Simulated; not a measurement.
# Ca2Ni2N2, r2SCAN: a self-consistent calculation at fixed positions

Program: an electronic-structure code (development build), plane waves with its own PAW datasets. The cell matches entry 1005001 of the Crystallography Open Database, at 0.963 times its volume per atom.

## Input

Lengths are in Å, energies in eV and positions fractional. Keys for the starting density, mixing and convergence are left out.

```yaml
crystal:
  lattice:
    - [3.53590732, 0.0, 0.0]
    - [0.0, 3.53590732, 0.0]
    - [0.0, 0.0, 6.92152697]
  atoms:
    - { symbol: Ca, position: [0.0, 0.0, 0.25] }
    - { symbol: Ca, position: [0.0, 0.0, 0.75] }
    - { symbol: Ni, position: [0.5, 0.5, 0.0] }
    - { symbol: Ni, position: [0.5, 0.5, 0.5] }
    - { symbol: "N", position: [0.0, 0.5, 0.0] }
    - { symbol: "N", position: [0.5, 0.0, 0.5] }
kpoints:
  mp_grid: { grid: [5, 5, 3], shift: [0.5, 0.5, 0.0] }
magnetization:
  spin_polarized: false
scf:
  occupations: { method: fermi_dirac }
  lower_state_search: "off"
hamiltonian:
  pseudopotentials: { kind: paw }
  xc: r2scan
basis:
  ecutwfc: 500
```

## Result

- Free energy: -16108.1398 eV per cell, -2684.6900 eV per atom (its zero depends on the PAW datasets)
- Energy extrapolated to zero smearing: -16108.0900 eV per cell
- Valence electrons: 66
- k-points at the start of the run: 12
- Spin: not polarised

Electrons near each atom are the smooth valence density's integral over a sphere (radii in Å: Ca 1.40, Ni 1.38, N 1.02). The spheres may overlap, only waves up to 11 Å⁻¹ are summed, and the values aren't ionic charges.

| Atom | Electrons |
|---|---|
| Ca 1 | 8.60 |
| Ca 2 | 8.60 |
| Ni 3 | 18.50 |
| Ni 4 | 18.50 |
| N 5 | 5.05 |
| N 6 | 5.05 |

Long-wave Fourier components of the smooth valence density, as its integral over the cell times exp(-iG·r), in electrons:

| h k l | d, Å | Re | Im |
|---|---|---|---|
| 0 1 0 | 3.536 | -16.4 | 0.00 |
| 1 0 0 | 3.536 | -16.4 | 0.00 |
| 0 0 2 | 3.461 | 24.0 | 0.00 |
| 0 1 1 | 3.149 | -7.15 | 0.00 |
| 0 1 -1 | 3.149 | -7.15 | 0.00 |
| 1 0 1 | 3.149 | 7.15 | 0.00 |
| 1 0 -1 | 3.149 | 7.15 | 0.00 |
| 1 1 0 | 2.500 | 28.5 | 0.00 |
| 1 -1 0 | 2.500 | 28.5 | 0.00 |
| 0 1 2 | 2.473 | -33.7 | 0.00 |
| 0 1 -2 | 2.473 | -33.7 | 0.00 |
| 1 0 2 | 2.473 | -33.7 | 0.00 |
| 1 0 -2 | 2.473 | -33.7 | 0.00 |
| 1 1 2 | 2.027 | 9.58 | 0.00 |

This state isn't known to be the ground state.
